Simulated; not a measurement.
# Cl2Dy2O2, PBE: a self-consistent calculation at fixed positions

Program: an electronic-structure code (development build), plane waves with its own PAW datasets. The cell is a known structure type with other elements put in, then strained and with its atoms displaced. It was generated, and needn't be a real material.

## Input

Lengths are in Å, energies in eV and positions fractional. Keys for the starting density, mixing and convergence are left out.

```yaml
crystal:
  lattice:
    - [3.859886, 0.003254, 0.188782]
    - [0.003254, 3.955544, -0.047857]
    - [0.316613, -0.080264, 6.779083]
  atoms:
    - { symbol: Cl, position: [0.242404, 0.251881, 0.631629] }
    - { symbol: Cl, position: [0.756317, 0.746015, 0.364714] }
    - { symbol: Dy, position: [0.259079, 0.240726, 0.181593], spin: 5, spin_axis: [1.0, 0.0, 0.0] }
    - { symbol: Dy, position: [0.751945, 0.737409, 0.81455], spin: 5, spin_axis: [-0.5, 0.86602, 0.0] }
    - { symbol: O, position: [0.214861, 0.760489, 0.018556] }
    - { symbol: O, position: [0.763413, 0.246116, 0.985276] }
kpoints:
  mp_grid: { grid: [5, 5, 3], shift: [0.5, 0.0, 0.5] }
magnetization:
  noncollinear: true
  spin_orbit: false
scf:
  occupations: { method: fermi_dirac, width: 0.0512 }
hamiltonian:
  pseudopotentials: { kind: paw }
  xc: pbe
basis:
  ecutwfc: 420
```

## Result

- Free energy: -24516.5117 eV per cell, -4086.0853 eV per atom (its zero depends on the PAW datasets)
- Energy extrapolated to zero smearing: -24516.4986 eV per cell
- Valence electrons: 66
- k-points at the start of the run: 38
- Spin: spinor wavefunctions
- Total spin moment of the cell: about (5.2, 8.5, 0.0) μB

Electrons near each atom are the smooth valence density's integral over a sphere (radii in Å: Cl 1.28, Dy 1.40, O 0.95). The spheres may overlap, only waves up to 11 Å⁻¹ are summed, and the values aren't ionic charges. The spin moments are the program's own, under a smooth weight round each atom that overlaps its neighbours', so an atom can show some of a neighbour's spin and they needn't add up to the total.

| Atom | Electrons | Spin moment (x, y, z), μB |
|---|---|---|
| Cl 1 | 6.27 | 0.01, 0.01, 0.00 |
| Cl 2 | 6.27 | 0.01, 0.01, 0.00 |
| Dy 3 | 17.79 | 2.47, 4.04, 0.00 |
| Dy 4 | 17.74 | 2.45, 4.03, 0.00 |
| O 5 | 5.69 | 0.11, 0.18, 0.00 |
| O 6 | 5.69 | 0.11, 0.18, 0.00 |

Long-wave Fourier components of the smooth valence density, as its integral over the cell times exp(-iG·r), in electrons:

| h k l | d, Å | Re | Im |
|---|---|---|---|
| 0 0 1 | 6.754 | 17.7 | -0.07 |
| 0 1 0 | 3.955 | -0.02 | -0.03 |
| 1 0 0 | 3.847 | 1.33 | 0.14 |
| 1 0 1 | 3.489 | -19.0 | 0.69 |
| 0 1 -1 | 3.449 | 18.1 | 1.44 |
| 0 1 1 | 3.377 | -17.1 | -1.95 |
| 0 0 2 | 3.377 | -9.41 | -0.68 |
| 1 0 -1 | 3.213 | 20.1 | -0.88 |
| 1 1 0 | 2.762 | -21.3 | -0.47 |
| 1 -1 0 | 2.753 | 21.2 | -3.19 |
| 1 0 2 | 2.667 | -23.0 | -0.01 |
| 1 -1 1 | 2.629 | -3.41 | -1.49 |
| 1 1 1 | 2.604 | 3.66 | -0.02 |
| 0 1 -2 | 2.599 | 21.0 | 0.65 |

This state isn't known to be the ground state. An open f shell has many self-consistent states, and a run often ends in a higher one.
